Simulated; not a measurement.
# HgCdO2, PBEsol: a self-consistent calculation at fixed positions

Program: an electronic-structure code (development build), plane waves with its own PAW datasets. The cell is a crystal's, with a point defect. It was generated, and needn't be a real material.

## Input

Lengths are in Å, energies in eV and positions fractional. Keys for the starting density, mixing and convergence are left out.

```yaml
crystal:
  lattice:
    - [2.961146, 1.725789, 0.00092]
    - [2.947523, -1.702376, 0.009854]
    - [0.118012, 0.015715, -5.833782]
  atoms:
    - { symbol: Hg, position: [0.98224, 0.025459, 0.999362] }
    - { symbol: Cd, position: [0.506606, 0.485695, 0.491472] }
    - { symbol: O, position: [0.342672, 0.319249, 0.206109] }
    - { symbol: O, position: [0.668211, 0.653109, 0.801773] }
kpoints:
  mp_grid: { grid: [6, 6, 3], shift: [0.0, 0.5, 0.5] }
magnetization:
  spin_polarized: false
scf:
  occupations: { method: fermi_dirac }
  lower_state_search: "off"
hamiltonian:
  pseudopotentials: { kind: paw }
  xc: pbesol
basis:
  ecutwfc: 420
```

## Result

- Free energy: -22970.1672 eV per cell, -5742.5418 eV per atom (its zero depends on the PAW datasets)
- Energy extrapolated to zero smearing: -22970.1577 eV per cell
- Valence electrons: 52
- k-points at the start of the run: 54
- Spin: not polarised

Electrons near each atom are the smooth valence density's integral over a sphere (radii in Å: Hg 1.40, Cd 1.40, O 0.95). The spheres may overlap, only waves up to 11 Å⁻¹ are summed, and the values aren't ionic charges.

| Atom | Electrons |
|---|---|
| Hg 1 | 18.63 |
| Cd 2 | 18.94 |
| O 3 | 5.60 |
| O 4 | 5.56 |

Long-wave Fourier components of the smooth valence density, as its integral over the cell times exp(-iG·r), in electrons:

| h k l | d, Å | Re | Im |
|---|---|---|---|
| 0 0 1 | 5.834 | 3.10 | -0.95 |
| 1 0 0 | 2.975 | -5.60 | 2.08 |
| 0 1 0 | 2.955 | -5.41 | -3.52 |
| 1 1 0 | 2.954 | 21.3 | -0.16 |
| 0 0 2 | 2.917 | 18.0 | 1.86 |
| 1 0 1 | 2.665 | 15.6 | 1.90 |
| 1 1 1 | 2.655 | 4.64 | -1.58 |
| 0 1 1 | 2.641 | 15.3 | -0.46 |
| 1 0 -1 | 2.636 | 28.6 | -0.02 |
| 0 1 -1 | 2.631 | 28.6 | -0.75 |
| 1 1 -1 | 2.616 | -8.90 | -1.11 |
| 1 0 2 | 2.097 | -1.77 | 0.39 |
| 1 1 2 | 2.095 | 23.8 | 1.19 |
| 0 1 2 | 2.081 | -1.82 | -3.17 |

This state isn't known to be the ground state.
